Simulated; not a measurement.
# FeN, r2SCAN +U with spin-orbit coupling: a self-consistent calculation at fixed positions

Program: an electronic-structure code (development build), plane waves with its own PAW datasets. The cell is strained, with displaced atoms. It was generated, and needn't be a real material.

## Input

Lengths are in Å, energies in eV and positions fractional. Keys for the starting density, mixing and convergence are left out.

```yaml
crystal:
  lattice:
    - [0.004893, 2.166835, 2.173342]
    - [2.172361, 0.005382, 2.172852]
    - [2.17069, 2.164675, 0.007053]
  atoms:
    - { symbol: Fe, position: [0.998409, 0.013755, 0.993868] }
    - { symbol: "N", position: [0.231225, 0.234898, 0.267335] }
kpoints:
  mp_grid: { grid: [7, 7, 7], shift: [0.0, 0.0, 0.5] }
magnetization:
  noncollinear: true
  spin_orbit: true
scf:
  occupations: { method: cold, width: 0.1859 }
hamiltonian:
  pseudopotentials: { kind: paw_fr }
  xc: r2scan
  hubbard:
    projectors: all-electron-ortho-atomic
    sites: [{ species: Fe, l: d, u_eff: 1.38 }]
basis:
  ecutwfc: 500
```

## Result

- Free energy: -4867.9632 eV per cell, -2433.9816 eV per atom (its zero depends on the PAW datasets)
- Energy extrapolated to zero smearing: -4867.9637 eV per cell
- Valence electrons: 21
- k-points at the start of the run: 172
- Spin: spinor wavefunctions, with every site's spin moment under 0.01 μB

Electrons near each atom are the smooth valence density's integral over a sphere (radii in Å: Fe 1.40, N 1.02). The spheres may overlap, only waves up to 11 Å⁻¹ are summed, and the values aren't ionic charges.

| Atom | Electrons |
|---|---|
| Fe 1 | 16.74 |
| N 2 | 5.05 |

Eigenvalues of the Hubbard occupation matrices (spin and orbital together):

- Fe 1 3d: 0.47 0.47 0.49 0.49 0.54 0.54 0.91 0.91 0.91 0.91

Long-wave Fourier components of the smooth valence density, as the integral over the cell of the density times exp(-iG·r), in electrons:

| h k l | d, Å | Re | Im |
|---|---|---|---|
| 1 1 1 | 2.509 | 9.85 | 2.48 |
| 1 0 0 | 2.502 | 10.5 | -2.75 |
| 0 1 0 | 2.501 | 10.4 | -3.72 |
| 0 0 1 | 2.498 | 9.80 | -2.46 |
| 1 1 0 | 2.170 | 6.78 | -1.19 |
| 0 1 1 | 2.169 | 6.74 | -0.40 |
| 1 0 1 | 2.163 | 6.72 | 0.42 |
| 1 2 1 | 1.536 | 7.17 | -0.54 |
| 2 1 1 | 1.534 | 7.19 | 0.08 |
| 1 1 2 | 1.533 | 7.19 | 0.00 |
| 1 0 -1 | 1.532 | 7.16 | 0.08 |
| 1 -1 0 | 1.530 | 7.17 | 0.61 |
| 0 1 -1 | 1.529 | 7.11 | -0.53 |
| 2 2 1 | 1.310 | 4.94 | -1.12 |

A later search on this cell and these settings reached a state 63 meV per atom lower, so the state above isn't the ground state.
